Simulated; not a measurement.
# BeTe, a composed functional: a self-consistent calculation at fixed positions

Program: an electronic-structure code (development build), plane waves with its own PAW datasets. The cell is a known structure type with other elements put in, then strained and with its atoms displaced. It was generated, and needn't be a real material.

## Input

Lengths are in Å, energies in eV and positions fractional. Keys for the starting density, mixing and convergence are left out.

```yaml
crystal:
  lattice:
    - [0.001219, 2.768156, 2.785825]
    - [2.720453, 0.006674, 2.78037]
    - [2.702709, 2.744957, 0.024418]
  atoms:
    - { symbol: Be, position: [0.002075, 0.938455, 0.000516] }
    - { symbol: Te, position: [0.223279, 0.252703, 0.290685] }
kpoints:
  mp_grid: { grid: [3, 3, 3], shift: [0, 0, 0] }
magnetization:
  spin_polarized: false
scf:
  occupations: { method: fermi_dirac, width: 0.0406 }
hamiltonian:
  pseudopotentials: { kind: paw }
  xc: { exchange: pbe, correlation: pbe, exx: { coeff: 0.29 } }
basis:
  ecutwfc: 420
```

## Result

The hybrid ran on the mesh above. Its free energy and density were then corrected to a 6×6×6 mesh, by adding the change that a PBE run showed between the two meshes.

- Free energy: -7077.6225 eV per cell, -3538.8112 eV per atom (its zero depends on the PAW datasets)
- Valence electrons: 18
- k-points at the start of the run: 14
- Spin: not polarised

Electrons near each atom are the smooth valence density's integral over a sphere (radii in Å: Be 1.31, Te 1.40). The spheres may overlap, only waves up to 11 Å⁻¹ are summed, and the values aren't ionic charges.

| Atom | Electrons |
|---|---|
| Be 1 | 2.17 |
| Te 2 | 14.40 |

Long-wave Fourier components of the smooth valence density, as its integral over the cell times exp(-iG·r), in electrons:

| h k l | d, Å | Re | Im |
|---|---|---|---|
| 1 1 1 | 3.181 | 1.64 | 10.1 |
| 1 0 0 | 3.180 | 2.31 | -9.77 |
| 0 1 0 | 3.172 | 0.45 | -9.66 |
| 0 0 1 | 3.144 | -1.84 | -9.51 |
| 1 1 0 | 2.771 | -8.26 | -1.16 |
| 1 0 1 | 2.753 | -8.25 | 0.76 |
| 0 1 1 | 2.711 | -7.88 | 2.47 |
| 2 1 1 | 1.964 | 5.89 | 0.40 |
| 1 2 1 | 1.944 | 5.69 | -0.65 |
| 0 1 -1 | 1.942 | 5.48 | 1.33 |
| 1 -1 0 | 1.938 | 5.59 | 1.03 |
| 1 0 -1 | 1.931 | 5.19 | 2.31 |
| 1 1 2 | 1.926 | 5.33 | -1.96 |
| 2 2 1 | 1.674 | 0.12 | -4.56 |

This state isn't known to be the ground state.
